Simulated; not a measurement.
# PdO3Ag2Sb2Na2Ti2, a composed functional: a self-consistent calculation at fixed positions

Program: an electronic-structure code (development build), plane waves with its own PAW datasets. The cell is a stack of two films. It was generated, and needn't be a real material.

## Input

Lengths are in Å, energies in eV and positions fractional. Keys for the starting density, mixing and convergence are left out.

```yaml
crystal:
  lattice:
    - [3.571293, 0.067074, -0.029611]
    - [0.081566, 4.371456, 0.008912]
    - [-0.12027, 0.029767, 14.236691]
  atoms:
    - { symbol: Pd, position: [0.091291, 0.629505, 0.154383], spin: 1.0 }
    - { symbol: O, position: [0.591445, 0.613892, 0.235746] }
    - { symbol: O, position: [0.575981, 0.608711, 0.068796] }
    - { symbol: Ag, position: [0.582444, 0.105503, 0.232523] }
    - { symbol: Ag, position: [0.589324, 0.098488, 0.064093] }
    - { symbol: Sb, position: [0.169168, 0.450783, 0.738422] }
    - { symbol: Sb, position: [0.696891, 0.958648, 0.411852] }
    - { symbol: Na, position: [0.184061, 0.468161, 0.48419] }
    - { symbol: Na, position: [0.684736, 0.959994, 0.651401] }
    - { symbol: Ti, position: [0.68031, 0.454091, 0.884022], spin: 1.0 }
    - { symbol: Ti, position: [0.177644, 0.962493, 0.887517], spin: 1.0 }
    - { symbol: O, position: [0.673738, 0.956389, 0.887419] }
kpoints:
  mp_grid: { grid: [5, 4, 2], shift: [0.5, 0.0, 0.5] }
magnetization:
  spin_polarized: true
scf:
  occupations: { method: fermi_dirac }
hamiltonian:
  pseudopotentials: { kind: paw }
  xc: { exchange: rpw86, correlation: pbe }
basis:
  ecutwfc: 420
```

## Result

- Free energy: -45109.2782 eV per cell, -3759.1065 eV per atom (its zero depends on the PAW datasets)
- Energy extrapolated to zero smearing: -45109.1878 eV per cell
- Valence electrons: 146
- k-points at the start of the run: 20
- Spin: collinear, with every site's spin moment under 0.01 μB

Electrons near each atom are the smooth valence density's integral over a sphere (radii in Å: Pd 1.40, O 0.95, Ag 1.40, Sb 1.40, Na 1.40, Ti 1.40). The spheres may overlap, only waves up to 11 Å⁻¹ are summed, and the values aren't ionic charges.

| Atom | Electrons |
|---|---|
| Pd 1 | 17.28 |
| O 2 | 5.55 |
| O 3 | 5.56 |
| Ag 4 | 18.23 |
| Ag 5 | 18.19 |
| Sb 6 | 13.29 |
| Sb 7 | 13.06 |
| Na 8 | 8.37 |
| Na 9 | 8.30 |
| Ti 10 | 10.99 |
| Ti 11 | 11.96 |
| O 12 | 5.91 |

Long-wave Fourier components of the smooth valence density, as its integral over the cell times exp(-iG·r), in electrons:

| h k l | d, Å | Re | Im |
|---|---|---|---|
| 0 0 1 | 14.235 | 29.7 | -16.4 |
| 0 0 2 | 7.117 | -10.9 | -6.30 |
| 0 0 3 | 4.745 | -23.6 | -6.32 |
| 0 1 0 | 4.369 | 11.8 | -0.59 |
| 0 1 1 | 4.182 | 5.02 | -10.9 |
| 0 1 -1 | 4.171 | -1.34 | 8.59 |
| 0 1 2 | 3.731 | 10.2 | 9.09 |
| 0 1 -2 | 3.716 | 5.47 | -7.48 |
| 1 0 0 | 3.569 | -21.8 | 17.1 |
| 0 0 4 | 3.559 | -9.57 | 21.5 |
| 1 0 -1 | 3.476 | -22.8 | -11.8 |
| 1 0 1 | 3.448 | 1.85 | 20.1 |
| 0 1 3 | 3.221 | 18.5 | 2.94 |
| 1 0 -2 | 3.212 | 2.05 | 1.61 |

This state isn't known to be the ground state.
